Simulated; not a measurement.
# Os2B4, r2SCAN: a self-consistent calculation at fixed positions

Program: an electronic-structure code (development build), plane waves with its own PAW datasets. The cell matches entry 1510803 of the Crystallography Open Database, at 0.976 times its volume per atom.

## Input

Lengths are in Å, energies in eV and positions fractional. Keys for the starting density, mixing and convergence are left out.

```yaml
crystal:
  lattice:
    - [4.646374, 0.0, 0.0]
    - [0.0, 2.848929, 0.0]
    - [0.0, 0.0, 4.063097]
  atoms:
    - { symbol: Os, position: [0.25, 0.25, 0.1535] }
    - { symbol: Os, position: [0.75, 0.75, 0.8465] }
    - { symbol: B, position: [0.058, 0.25, 0.632] }
    - { symbol: B, position: [0.442, 0.25, 0.632] }
    - { symbol: B, position: [0.558, 0.75, 0.368] }
    - { symbol: B, position: [0.942, 0.75, 0.368] }
kpoints:
  mp_grid: { grid: [4, 6, 5], shift: [0.5, 0.5, 0.5] }
magnetization:
  spin_polarized: false
scf:
  occupations: { method: gaussian, width: 0.0136 }
  lower_state_search: "off"
hamiltonian:
  pseudopotentials: { kind: paw }
  xc: r2scan
basis:
  ecutwfc: 500
```

## Result

- Free energy: -23422.8292 eV per cell, -3903.8049 eV per atom (its zero depends on the PAW datasets)
- Energy extrapolated to zero smearing: -23422.8292 eV per cell
- Valence electrons: 44
- k-points at the start of the run: 18
- Spin: not polarised

Electrons near each atom are the smooth valence density's integral over a sphere (radii in Å: Os 1.40, B 1.15). The spheres may overlap, only waves up to 11 Å⁻¹ are summed, and the values aren't ionic charges.

| Atom | Electrons |
|---|---|
| Os 1 | 15.50 |
| Os 2 | 15.50 |
| B 3 | 3.49 |
| B 4 | 3.49 |
| B 5 | 3.49 |
| B 6 | 3.49 |

Long-wave Fourier components of the smooth valence density, as its integral over the cell times exp(-iG·r), in electrons:

| h k l | d, Å | Re | Im |
|---|---|---|---|
| 0 0 1 | 4.063 | 7.86 | 0.00 |
| 1 0 1 | 3.059 | -13.8 | 0.00 |
| 1 0 -1 | 3.059 | 13.8 | 0.00 |
| 1 1 0 | 2.429 | -15.4 | 0.00 |
| 1 -1 0 | 2.429 | 15.4 | 0.00 |
| 0 1 1 | 2.333 | -8.47 | 0.00 |
| 0 1 -1 | 2.333 | 8.47 | 0.00 |
| 2 0 0 | 2.323 | -10.7 | 0.00 |
| 1 1 1 | 2.085 | -5.58 | 0.00 |
| 1 1 -1 | 2.085 | -5.58 | 0.00 |
| 1 -1 1 | 2.085 | 5.58 | 0.00 |
| 1 -1 -1 | 2.085 | 5.58 | 0.00 |
| 0 0 2 | 2.031 | -4.13 | 0.00 |
| 2 0 1 | 2.017 | -6.92 | 0.00 |

This state isn't known to be the ground state.
